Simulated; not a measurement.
# Se6Gd2Ba2Ni2, r2SCAN: a self-consistent calculation at fixed positions

Program: an electronic-structure code (development build), plane waves with its own PAW datasets. The cell is a known structure type with other elements put in, then strained and with its atoms displaced. It was generated, and needn't be a real material.

## Input

Lengths are in Å, energies in eV and positions fractional. Keys for the starting density, mixing and convergence are left out.

```yaml
crystal:
  lattice:
    - [4.137166, 0.031991, 0.005141]
    - [2.01528, -7.010852, 0.095346]
    - [-0.013008, 0.140882, -10.793101]
  atoms:
    - { symbol: Se, position: [0.360784, 0.282218, 0.944716] }
    - { symbol: Se, position: [0.636089, 0.713645, 0.447773] }
    - { symbol: Se, position: [0.641602, 0.719873, 0.046062] }
    - { symbol: Se, position: [0.37865, 0.27432, 0.547765] }
    - { symbol: Gd, position: [0.988829, 0.004247, 0.000239] }
    - { symbol: Gd, position: [0.006656, 0.997269, 0.502787] }
    - { symbol: Ba, position: [0.757089, 0.496646, 0.74632] }
    - { symbol: Ba, position: [0.245112, 0.499543, 0.249525] }
    - { symbol: Se, position: [0.07773, 0.839929, 0.751483] }
    - { symbol: Se, position: [0.920326, 0.161202, 0.243488] }
    - { symbol: Ni, position: [0.471263, 0.068484, 0.747417] }
    - { symbol: Ni, position: [0.544549, 0.925561, 0.250138] }
kpoints:
  mp_grid: { grid: [5, 3, 2], shift: [0.0, 0.0, 0.0] }
magnetization:
  spin_polarized: false
scf:
  occupations: { method: fermi_dirac }
  lower_state_search: standard
hamiltonian:
  pseudopotentials: { kind: paw }
  xc: r2scan
basis:
  ecutwfc: 500
```

## Result

- Free energy: -75183.6978 eV per cell, -6265.3082 eV per atom (its zero depends on the PAW datasets)
- Energy extrapolated to zero smearing: -75183.4044 eV per cell
- Valence electrons: 188
- k-points at the start of the run: 16
- Spin: not polarised

Electrons near each atom are the smooth valence density's integral over a sphere (radii in Å: Se 1.40, Gd 1.40, Ba 1.40, Ni 1.38). The spheres may overlap, only waves up to 11 Å⁻¹ are summed, and the values aren't ionic charges.

| Atom | Electrons |
|---|---|
| Se 1 | 15.10 |
| Se 2 | 15.09 |
| Se 3 | 15.08 |
| Se 4 | 15.11 |
| Gd 5 | 15.76 |
| Gd 6 | 15.75 |
| Ba 7 | 7.35 |
| Ba 8 | 7.35 |
| Se 9 | 15.15 |
| Se 10 | 15.14 |
| Ni 11 | 17.28 |
| Ni 12 | 17.25 |

Long-wave Fourier components of the smooth valence density, as its integral over the cell times exp(-iG·r), in electrons:

| h k l | d, Å | Re | Im |
|---|---|---|---|
| 0 0 1 | 10.790 | 0.26 | 0.72 |
| 0 1 0 | 7.024 | 51.0 | 0.01 |
| 0 1 -1 | 5.959 | -7.66 | -1.13 |
| 0 1 1 | 5.817 | 7.90 | 0.47 |
| 0 0 2 | 5.395 | 0.67 | -0.35 |
| 0 1 -2 | 4.334 | -11.0 | 1.98 |
| 0 1 2 | 4.225 | -13.6 | -2.28 |
| 1 0 0 | 3.985 | -15.0 | 2.91 |
| 1 1 0 | 3.952 | -13.2 | 1.57 |
| 1 0 1 | 3.744 | 22.7 | 0.59 |
| 1 0 -1 | 3.732 | -18.5 | 1.60 |
| 1 1 -1 | 3.723 | 20.9 | 0.23 |
| 1 1 1 | 3.699 | -21.8 | 0.86 |
| 0 0 3 | 3.597 | -1.09 | 1.15 |

This state isn't known to be the ground state.
